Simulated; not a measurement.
# NiN2, PBE: a self-consistent calculation at fixed positions

Program: an electronic-structure code (development build), plane waves with its own PAW datasets. The cell is a known structure type with other elements put in, at an estimated volume. It was generated, and needn't be a real material.

## Input

Lengths are in Å, energies in eV and positions fractional. Keys for the starting density, mixing and convergence are left out.

```yaml
crystal:
  lattice:
    - [0.0, 2.83390304, 0.0]
    - [2.45485444, -1.41695152, 0.0]
    - [0.83622326, 1.41695152, -4.55715597]
  atoms:
    - { symbol: Ni, position: [0.0, 0.0, 0.0], spin: 2, spin_axis: [1.0, 0.0, 0.0] }
    - { symbol: "N", position: [0.493, 0.755, 0.769] }
    - { symbol: "N", position: [0.507, 0.245, 0.231] }
kpoints:
  mp_grid: { grid: [8, 7, 4], shift: [0.5, 0.5, 0.0] }
magnetization:
  noncollinear: true
  spin_orbit: false
  spin_spiral: { q: [0.2, 0.0, 0.0] }
scf:
  occupations: { method: gaussian, width: 0.0118 }
hamiltonian:
  pseudopotentials: { kind: paw }
  xc: pbe
basis:
  ecutwfc: 420
```

## Result

- Free energy: -6602.8763 eV per cell, -2200.9588 eV per atom (its zero depends on the PAW datasets)
- Energy extrapolated to zero smearing: -6602.8762 eV per cell
- Valence electrons: 28
- k-points at the start of the run: 112
- Spin: spinor wavefunctions, with every site's spin moment under 0.01 μB

Electrons near each atom are the smooth valence density's integral over a sphere (radii in Å: Ni 1.38, N 1.02). The spheres may overlap, only waves up to 11 Å⁻¹ are summed, and the values aren't ionic charges.

| Atom | Electrons |
|---|---|
| Ni 1 | 18.68 |
| N 2 | 4.55 |
| N 3 | 4.55 |

Long-wave Fourier components of the smooth valence density, as its integral over the cell times exp(-iG·r), in electrons:

| h k l | d, Å | Re | Im |
|---|---|---|---|
| 0 0 1 | 4.557 | 16.5 | 0.00 |
| 1 0 1 | 2.417 | 11.6 | 0.00 |
| 1 -1 0 | 2.417 | 11.6 | 0.00 |
| 0 1 0 | 2.414 | 12.1 | 0.00 |
| 0 1 1 | 2.313 | 6.73 | 0.00 |
| 1 -1 1 | 2.309 | 6.68 | 0.00 |
| 1 0 0 | 2.309 | 6.67 | 0.00 |
| 0 0 2 | 2.279 | 6.83 | 0.00 |
| 1 0 2 | 1.996 | 14.2 | 0.00 |
| 1 -1 -1 | 1.996 | 14.2 | 0.00 |
| 0 1 -1 | 1.990 | 14.2 | 0.00 |
| 0 1 2 | 1.830 | 8.72 | 0.00 |
| 1 0 -1 | 1.825 | 9.05 | 0.00 |
| 1 -1 2 | 1.825 | 9.05 | 0.00 |

This state isn't known to be the ground state.
